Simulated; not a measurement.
# TbO2, PBE +U with spin-orbit coupling: a self-consistent calculation at fixed positions

Program: an electronic-structure code (development build), plane waves with its own PAW datasets. The cell is a known structure type with other elements put in, at an estimated volume, with no exact symmetry. It was generated, and needn't be a real material.

## Input

Lengths are in Å, energies in eV and positions fractional. Keys for the starting density, mixing and convergence are left out.

```yaml
crystal:
  lattice:
    - [0.0, 2.62242471, 2.62242471]
    - [2.62242471, 0.0, 2.62242471]
    - [2.62242471, 2.62242471, 0.0]
  atoms:
    - { symbol: Tb, position: [0.996729943, 0.997948283, 0.980656714] }
    - { symbol: O, position: [0.224233795, 0.283173332, 0.252803713] }
    - { symbol: O, position: [0.793720563, 0.724791043, 0.741677297] }
kpoints:
  mp_grid: { grid: [6, 6, 6], shift: [0.0, 0.0, 0.0] }
magnetization:
  noncollinear: true
  spin_orbit: true
scf:
  occupations: { method: fermi_dirac }
hamiltonian:
  pseudopotentials: { kind: paw_fr }
  xc: pbe
  hubbard:
    projectors: all-electron-ortho-atomic
    sites: [{ species: Tb, l: f, u: 6.48, j: 0.3 }]
    double_counting: amf
basis:
  ecutwfc: 420
```

## Result

- Free energy: -11097.6848 eV per cell, -3699.2283 eV per atom (its zero depends on the PAW datasets)
- Energy extrapolated to zero smearing: -11097.6230 eV per cell
- Valence electrons: 31
- k-points at the start of the run: 112
- Spin: spinor wavefunctions, with every site's spin moment under 0.01 μB

Electrons near each atom are the smooth valence density's integral over a sphere (radii in Å: Tb 1.40, O 0.95). The spheres may overlap, only waves up to 11 Å⁻¹ are summed, and the values aren't ionic charges.

| Atom | Electrons |
|---|---|
| Tb 1 | 17.12 |
| O 2 | 5.67 |
| O 3 | 5.68 |

Eigenvalues of the Hubbard occupation matrices (spin and orbital together):

- Tb 1 4f: 0.01 0.01 0.01 0.01 0.03 0.03 0.98 0.98 0.99 0.99 0.99 0.99 1.00 1.00

Long-wave Fourier components of the smooth valence density, as its integral over the cell times exp(-iG·r), in electrons:

| h k l | d, Å | Re | Im |
|---|---|---|---|
| 0 1 0 | 3.028 | 9.98 | 0.19 |
| 1 0 0 | 3.028 | 13.6 | 0.13 |
| 1 1 1 | 3.028 | 11.5 | 1.79 |
| 0 0 1 | 3.028 | 11.2 | 1.40 |
| 0 1 1 | 2.622 | 2.20 | 1.44 |
| 1 0 1 | 2.622 | 2.16 | 1.78 |
| 1 1 0 | 2.622 | 2.16 | 1.01 |
| 1 -1 0 | 1.854 | 11.8 | -0.11 |
| 0 1 -1 | 1.854 | 12.1 | -0.96 |
| 1 0 -1 | 1.854 | 12.0 | -1.07 |
| 1 2 1 | 1.854 | 12.0 | 0.64 |
| 2 1 1 | 1.854 | 11.9 | 0.55 |
| 1 1 2 | 1.854 | 11.9 | 1.58 |
| 0 2 1 | 1.581 | 6.64 | 0.69 |

A later search on this cell and these settings reached a state 678 meV per atom lower, so the state above isn't the ground state. An open f shell has many self-consistent states, and a run often ends in a higher one.
